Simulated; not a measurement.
# WTb, PBE: a self-consistent calculation at fixed positions

Program: an electronic-structure code (development build), plane waves with its own PAW datasets. The cell is a crystal's, with a point defect. It was generated, and needn't be a real material.

## Input

Lengths are in Å, energies in eV and positions fractional. Keys for the starting density, mixing and convergence are left out.

```yaml
crystal:
  lattice:
    - [3.849391, -0.011136, 0.003574]
    - [-1.93434, 3.323428, 0.03909]
    - [0.00386, 0.050986, 4.174546]
  atoms:
    - { symbol: W, position: [0.370536, 0.701069, 0.533615], spin: 1.0 }
    - { symbol: Tb, position: [0.089684, 0.025344, 0.010717], spin: -6.0 }
kpoints:
  mp_grid: { grid: [5, 5, 4], shift: [0.0, 0.0, 0.5] }
magnetization:
  spin_polarized: true
scf:
  occupations: { method: gaussian, width: 0.0116 }
hamiltonian:
  pseudopotentials: { kind: paw }
  xc: pbe
basis:
  ecutwfc: 420
```

## Result

- Free energy: -20325.6391 eV per cell, -10162.8196 eV per atom (its zero depends on the PAW datasets)
- Energy extrapolated to zero smearing: -20325.6390 eV per cell
- Valence electrons: 33
- k-points at the start of the run: 50
- Spin: collinear
- Total spin moment of the cell: about -5.5 μB

Electrons near each atom are the smooth valence density's integral over a sphere (radii in Å: W 1.40, Tb 1.40). The spheres may overlap, only waves up to 11 Å⁻¹ are summed, and the values aren't ionic charges. The spin moments are the program's own, from other spheres that don't overlap.

| Atom | Electrons | Spin moment, μB |
|---|---|---|
| W 1 | 12.13 | 0.50 |
| Tb 2 | 16.86 | -6.00 |

Long-wave Fourier components of the smooth valence density, as its integral over the cell times exp(-iG·r), in electrons:

| h k l | d, Å | Re | Im |
|---|---|---|---|
| 0 0 1 | 4.174 | 4.54 | 1.13 |
| 1 -1 0 | 3.338 | 7.46 | 2.23 |
| 1 0 0 | 3.321 | 4.91 | -12.5 |
| 0 1 0 | 3.317 | 9.77 | 5.77 |
| 0 1 1 | 2.628 | 10.6 | -8.37 |
| 1 -1 -1 | 2.620 | 13.7 | -7.92 |
| 1 0 1 | 2.617 | 13.3 | -2.61 |
| 1 -1 1 | 2.593 | 10.8 | -10.3 |
| 1 0 -1 | 2.581 | 12.0 | 0.28 |
| 0 1 -1 | 2.566 | 12.9 | -6.02 |
| 0 0 2 | 2.087 | 11.6 | -2.74 |
| 2 -1 0 | 1.925 | 7.67 | -6.87 |
| 1 -2 0 | 1.922 | 10.6 | -1.02 |
| 1 1 0 | 1.913 | 8.71 | -6.35 |

This state isn't known to be the ground state. An open f shell has many self-consistent states, and a run often ends in a higher one.
